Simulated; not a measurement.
# LaGe3, RPBE: a self-consistent calculation at fixed positions

Program: an electronic-structure code (development build), plane waves with its own PAW datasets. The cell is a crystal's, with a point defect. It was generated, and needn't be a real material.

## Input

Lengths are in Å, energies in eV and positions fractional. Keys for the starting density, mixing and convergence are left out.

```yaml
crystal:
  lattice:
    - [0.000953, 4.391182, -0.001896]
    - [4.385675, 0.000953, 0.001202]
    - [2.19194, 2.198233, -5.013143]
  atoms:
    - { symbol: La, position: [0.998836, 0.984662, 0.006399] }
    - { symbol: Ge, position: [0.415496, 0.435441, 0.138829] }
    - { symbol: Ge, position: [0.757057, 0.269128, 0.487206] }
    - { symbol: Ge, position: [0.257157, 0.761026, 0.490326] }
kpoints:
  mp_grid: { grid: [5, 5, 4], shift: [0.0, 0.5, 0.5] }
magnetization:
  spin_polarized: false
scf:
  occupations: { method: fermi_dirac }
  lower_state_search: "off"
hamiltonian:
  pseudopotentials: { kind: paw }
  xc: rpbe
basis:
  ecutwfc: 420
```

## Result

- Free energy: -19163.3519 eV per cell, -4790.8380 eV per atom (its zero depends on the PAW datasets)
- Energy extrapolated to zero smearing: -19163.3196 eV per cell
- Valence electrons: 53
- k-points at the start of the run: 50
- Spin: not polarised

Electrons near each atom are the smooth valence density's integral over a sphere (radii in Å: La 1.40, Ge 1.40). The spheres may overlap, only waves up to 11 Å⁻¹ are summed, and the values aren't ionic charges.

| Atom | Electrons |
|---|---|
| La 1 | 8.27 |
| Ge 2 | 12.80 |
| Ge 3 | 12.75 |
| Ge 4 | 12.74 |

Long-wave Fourier components of the smooth valence density, as its integral over the cell times exp(-iG·r), in electrons:

| h k l | d, Å | Re | Im |
|---|---|---|---|
| 0 0 1 | 5.013 | -8.90 | -11.2 |
| 1 0 1 | 4.024 | -4.32 | 3.47 |
| 1 0 0 | 4.021 | -3.66 | -5.53 |
| 0 1 0 | 4.019 | -4.86 | -3.67 |
| 0 1 1 | 4.017 | -3.64 | 5.28 |
| 1 1 1 | 3.104 | -5.65 | 2.26 |
| 1 -1 0 | 3.102 | -5.73 | -0.13 |
| 1 0 2 | 2.660 | -0.33 | 8.11 |
| 0 1 -1 | 2.659 | 1.15 | -8.24 |
| 1 0 -1 | 2.658 | 1.50 | -8.66 |
| 0 1 2 | 2.657 | 1.00 | 8.73 |
| 1 -1 1 | 2.639 | 27.3 | -4.27 |
| 1 1 2 | 2.639 | 27.1 | -6.31 |
| 1 1 0 | 2.639 | 26.0 | 4.99 |

This state isn't known to be the ground state.
